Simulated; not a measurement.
# Ge2Cd2Ba, a composed functional: a self-consistent calculation at fixed positions

Program: an electronic-structure code (development build), plane waves with its own PAW datasets. The cell is strained, with displaced atoms. It was generated, and needn't be a real material.

## Input

Lengths are in Å, energies in eV and positions fractional. Keys for the starting density, mixing and convergence are left out.

```yaml
crystal:
  lattice:
    - [0.05994, 4.661384, -0.071184]
    - [4.760499, 0.05994, 0.025957]
    - [2.378481, 2.447701, -5.944132]
  atoms:
    - { symbol: Ge, position: [0.396283, 0.42828, 0.193621] }
    - { symbol: Ge, position: [0.627803, 0.578913, 0.767793] }
    - { symbol: Cd, position: [0.744698, 0.246411, 0.476196] }
    - { symbol: Cd, position: [0.277769, 0.787995, 0.493522] }
    - { symbol: Ba, position: [0.081572, 0.929901, 0.024143] }
kpoints:
  mp_grid: { grid: [3, 3, 2], shift: [0, 0, 0] }
magnetization:
  spin_polarized: false
scf:
  occupations: { method: cold, width: 0.2468 }
hamiltonian:
  pseudopotentials: { kind: paw }
  xc:
    exchange: pbe
    correlation: pbe
    exx: { coeff: 0.24, omega: 0.273 }
basis:
  ecutwfc: 420
```

## Result

The hybrid ran on the mesh above. Its free energy and density were then corrected to a 4×4×3 mesh, by adding the change that a PBE run showed between the two meshes.

- Free energy: -31062.9193 eV per cell, -6212.5839 eV per atom (its zero depends on the PAW datasets)
- Valence electrons: 78
- k-points at the start of the run: 10
- Spin: not polarised

Electrons near each atom are the smooth valence density's integral over a sphere (radii in Å: Ge 1.40, Cd 1.40, Ba 1.40). The spheres may overlap, only waves up to 11 Å⁻¹ are summed, and the values aren't ionic charges.

| Atom | Electrons |
|---|---|
| Ge 1 | 12.91 |
| Ge 2 | 12.85 |
| Cd 3 | 18.71 |
| Cd 4 | 18.71 |
| Ba 5 | 7.39 |

Long-wave Fourier components of the smooth valence density, as its integral over the cell times exp(-iG·r), in electrons:

| h k l | d, Å | Re | Im |
|---|---|---|---|
| 0 0 1 | 5.919 | -22.5 | -3.77 |
| 0 1 0 | 4.433 | -11.2 | 2.50 |
| 0 1 1 | 4.398 | -15.4 | 0.24 |
| 1 0 1 | 4.380 | -9.28 | -4.28 |
| 1 0 0 | 4.291 | -15.5 | -1.24 |
| 1 1 1 | 3.373 | -3.26 | 1.86 |
| 1 -1 0 | 3.287 | -6.67 | -5.28 |
| 1 0 2 | 3.057 | 3.85 | -2.05 |
| 0 1 -1 | 3.055 | 5.52 | 1.72 |
| 0 1 2 | 3.021 | 21.1 | 3.54 |
| 1 0 -1 | 2.967 | 13.4 | -3.21 |
| 0 0 2 | 2.960 | 12.4 | -0.15 |
| 1 1 2 | 2.948 | 29.9 | -0.65 |
| 1 1 0 | 2.913 | 35.3 | -5.45 |

This state isn't known to be the ground state.
